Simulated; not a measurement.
# Th4Mg8, PBE: a self-consistent calculation at fixed positions

Program: an electronic-structure code (development build), plane waves with its own PAW datasets. The cell is strained, with displaced atoms. It was generated, and needn't be a real material.

## Input

Lengths are in Å, energies in eV and positions fractional. Keys for the starting density, mixing and convergence are left out.

```yaml
crystal:
  lattice:
    - [-4.342112, -0.021467, 4.347787]
    - [4.30722, 0.003768, 4.312894]
    - [0.025234, 8.560556, -0.017699]
  atoms:
    - { symbol: Th, position: [0.004105, 0.009473, 0.995273] }
    - { symbol: Th, position: [0.495745, 0.512015, 0.519702] }
    - { symbol: Th, position: [0.008933, 0.498901, 0.240529] }
    - { symbol: Th, position: [0.50547, 0.017133, 0.73788] }
    - { symbol: Mg, position: [0.996, 0.247842, 0.632251] }
    - { symbol: Mg, position: [0.511694, 0.762702, 0.118576] }
    - { symbol: Mg, position: [0.241309, 0.494847, 0.864121] }
    - { symbol: Mg, position: [0.770564, 0.976803, 0.369457] }
    - { symbol: Mg, position: [0.241017, 0.985968, 0.363351] }
    - { symbol: Mg, position: [0.741978, 0.515521, 0.876022] }
    - { symbol: Mg, position: [0.013225, 0.742186, 0.639873] }
    - { symbol: Mg, position: [0.454826, 0.255541, 0.119043] }
kpoints:
  mp_grid: { grid: [3, 3, 2], shift: [0.0, 0.5, 0.5] }
magnetization:
  spin_polarized: false
scf:
  occupations: { method: fermi_dirac }
  lower_state_search: "off"
hamiltonian:
  pseudopotentials: { kind: paw }
  xc: pbe
basis:
  ecutwfc: 420
```

## Result

- Free energy: -68324.6969 eV per cell, -5693.7247 eV per atom (its zero depends on the PAW datasets)
- Energy extrapolated to zero smearing: -68324.4944 eV per cell
- Valence electrons: 128
- k-points at the start of the run: 9
- Spin: not polarised

Electrons near each atom are the smooth valence density's integral over a sphere (radii in Å: Th 1.40, Mg 1.40). The spheres may overlap, only waves up to 11 Å⁻¹ are summed, and the values aren't ionic charges.

| Atom | Electrons |
|---|---|
| Th 1 | 8.49 |
| Th 2 | 8.48 |
| Th 3 | 8.47 |
| Th 4 | 8.49 |
| Mg 5 | 8.99 |
| Mg 6 | 8.96 |
| Mg 7 | 9.02 |
| Mg 8 | 8.94 |
| Mg 9 | 8.97 |
| Mg 10 | 8.99 |
| Mg 11 | 9.00 |
| Mg 12 | 8.98 |

Long-wave Fourier components of the smooth valence density, as its integral over the cell times exp(-iG·r), in electrons:

| h k l | d, Å | Re | Im |
|---|---|---|---|
| 0 0 1 | 8.560 | 1.70 | 2.70 |
| 1 0 0 | 6.145 | 2.06 | -3.14 |
| 0 1 0 | 6.095 | -0.03 | 1.78 |
| 1 0 -1 | 5.008 | -6.94 | -7.90 |
| 1 0 1 | 4.975 | -9.64 | 6.41 |
| 0 1 1 | 4.968 | -6.94 | -12.8 |
| 0 1 -1 | 4.962 | -10.0 | 9.59 |
| 1 1 0 | 4.330 | -2.71 | 0.30 |
| 1 -1 0 | 4.324 | 4.37 | 1.12 |
| 0 0 2 | 4.280 | -3.89 | -3.06 |
| 1 1 -1 | 3.870 | -2.62 | -2.82 |
| 1 -1 -1 | 3.869 | 1.84 | 1.58 |
| 1 1 1 | 3.858 | -5.31 | 1.14 |
| 1 -1 1 | 3.851 | 2.38 | -3.12 |

This state isn't known to be the ground state.
